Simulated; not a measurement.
# Au4Si4Nd2, r2SCAN: a self-consistent calculation at fixed positions

Program: an electronic-structure code (development build), plane waves with its own PAW datasets. The cell is disordered. It was generated, and needn't be a real material.

## Input

Lengths are in Å, energies in eV and positions fractional. Keys for the starting density, mixing and convergence are left out.

```yaml
crystal:
  lattice:
    - [5.754916, 1.06358, -0.729406]
    - [0.467754, 6.457965, 0.374789]
    - [-0.738261, 0.121511, 5.339162]
  atoms:
    - { symbol: Au, position: [0.967871, 0.929244, 0.387496] }
    - { symbol: Au, position: [0.476896, 0.04357, 0.270752] }
    - { symbol: Au, position: [0.852432, 0.553453, 0.260488] }
    - { symbol: Au, position: [0.688545, 0.899417, 0.923169] }
    - { symbol: Si, position: [0.810632, 0.249456, 0.577795] }
    - { symbol: Si, position: [0.622677, 0.554987, 0.805735] }
    - { symbol: Si, position: [0.933106, 0.658618, 0.699657] }
    - { symbol: Si, position: [0.715385, 0.247436, 0.089387] }
    - { symbol: Nd, position: [0.298127, 0.295778, 0.661654] }
    - { symbol: Nd, position: [0.312647, 0.646296, 0.15137] }
kpoints:
  mp_grid: { grid: [4, 3, 4], shift: [0.5, 0.5, 0.5] }
magnetization:
  spin_polarized: false
scf:
  occupations: { method: fermi_dirac, width: 0.0538 }
  lower_state_search: standard
hamiltonian:
  pseudopotentials: { kind: paw }
  xc: r2scan
basis:
  ecutwfc: 500
```

## Result

- Free energy: -69894.2761 eV per cell, -6989.4276 eV per atom (its zero depends on the PAW datasets)
- Energy extrapolated to zero smearing: -69894.1420 eV per cell
- Valence electrons: 120
- k-points at the start of the run: 24
- Spin: not polarised

Electrons near each atom are the smooth valence density's integral over a sphere (radii in Å: Au 1.40, Si 1.40, Nd 1.40). The spheres may overlap, only waves up to 11 Å⁻¹ are summed, and the values aren't ionic charges.

| Atom | Electrons |
|---|---|
| Au 1 | 18.21 |
| Au 2 | 18.04 |
| Au 3 | 18.31 |
| Au 4 | 18.27 |
| Si 5 | 3.43 |
| Si 6 | 3.88 |
| Si 7 | 3.82 |
| Si 8 | 3.91 |
| Nd 9 | 11.70 |
| Nd 10 | 11.62 |

Long-wave Fourier components of the smooth valence density, as its integral over the cell times exp(-iG·r), in electrons:

| h k l | d, Å | Re | Im |
|---|---|---|---|
| 0 1 0 | 6.230 | 14.6 | 13.8 |
| 1 0 0 | 5.496 | -2.95 | 16.9 |
| 0 0 1 | 5.166 | -0.57 | -29.4 |
| 1 1 0 | 4.816 | -24.1 | 17.8 |
| 1 0 -1 | 4.428 | -21.6 | 14.3 |
| 0 1 1 | 4.281 | 9.20 | 7.65 |
| 1 1 -1 | 3.788 | -2.06 | 0.12 |
| 0 1 -1 | 3.729 | -13.3 | 14.3 |
| 1 -1 0 | 3.661 | 2.03 | -3.83 |
| 1 -1 -1 | 3.454 | 7.96 | -1.24 |
| 1 0 1 | 3.330 | -11.0 | 3.67 |
| 1 1 1 | 3.306 | -11.8 | -0.69 |
| 0 2 0 | 3.115 | 21.7 | 2.36 |
| 1 2 0 | 3.091 | -6.37 | 23.6 |

This state isn't known to be the ground state.
